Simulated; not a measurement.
# Os2Si2Sm, HSE06: a self-consistent calculation at fixed positions

Program: an electronic-structure code (development build), plane waves with its own PAW datasets. The cell matches entry 1538223 of the Crystallography Open Database, at 0.998 times its volume per atom.

## Input

Lengths are in Å, energies in eV and positions fractional. Keys for the starting density, mixing and convergence are left out.

```yaml
crystal:
  lattice:
    - [0.0, 4.146739, 0.0]
    - [4.146739, 0.0, 0.0]
    - [2.073369, 2.073369, -4.903426]
  atoms:
    - { symbol: Os, position: [0.75, 0.25, 0.5] }
    - { symbol: Os, position: [0.25, 0.75, 0.5] }
    - { symbol: Si, position: [0.375, 0.375, 0.25] }
    - { symbol: Si, position: [0.625, 0.625, 0.75] }
    - { symbol: Sm, position: [0.0, 0.0, 0.0] }
kpoints:
  mp_grid: { grid: [3, 3, 2], shift: [0, 0, 0] }
magnetization:
  spin_polarized: false
scf:
  occupations: { method: fermi_dirac }
hamiltonian:
  pseudopotentials: { kind: paw }
  xc: hse06
basis:
  ecutwfc: 420
```

## Result

The hybrid ran on the mesh above. Its free energy and density were then corrected to a 5×5×4 mesh, by adding the change that a PBE run showed between the two meshes.

- Free energy: -32288.5750 eV per cell, -6457.7150 eV per atom (its zero depends on the PAW datasets)
- Valence electrons: 56
- Spin: not polarised

Electrons near each atom are the smooth valence density's integral over a sphere (radii in Å: Os 1.40, Si 1.40, Sm 1.40). The spheres may overlap, only waves up to 11 Å⁻¹ are summed, and the values aren't ionic charges.

| Atom | Electrons |
|---|---|
| Os 1 | 15.14 |
| Os 2 | 15.14 |
| Si 3 | 4.08 |
| Si 4 | 4.08 |
| Sm 5 | 13.75 |

Long-wave Fourier components of the smooth valence density, as its integral over the cell times exp(-iG·r), in electrons:

| h k l | d, Å | Re | Im |
|---|---|---|---|
| 0 0 1 | 4.903 | -13.5 | 0.00 |
| 0 1 0 | 3.819 | 8.06 | 0.00 |
| 0 1 1 | 3.819 | 8.05 | 0.00 |
| 1 0 0 | 3.819 | 8.05 | 0.00 |
| 1 0 1 | 3.819 | 8.04 | 0.00 |
| 1 1 1 | 2.932 | -7.25 | 0.00 |
| 1 -1 0 | 2.932 | -7.26 | 0.00 |
| 0 1 2 | 2.567 | 8.24 | 0.00 |
| 1 0 2 | 2.567 | 8.25 | 0.00 |
| 0 1 -1 | 2.567 | 8.25 | 0.00 |
| 1 0 -1 | 2.567 | 8.25 | 0.00 |
| 1 -1 1 | 2.517 | 21.8 | 0.00 |
| 1 -1 -1 | 2.517 | 21.8 | 0.00 |
| 1 1 0 | 2.517 | 21.8 | 0.00 |

A later search on this cell and these settings reached a lower state, so the state above isn't the ground state.
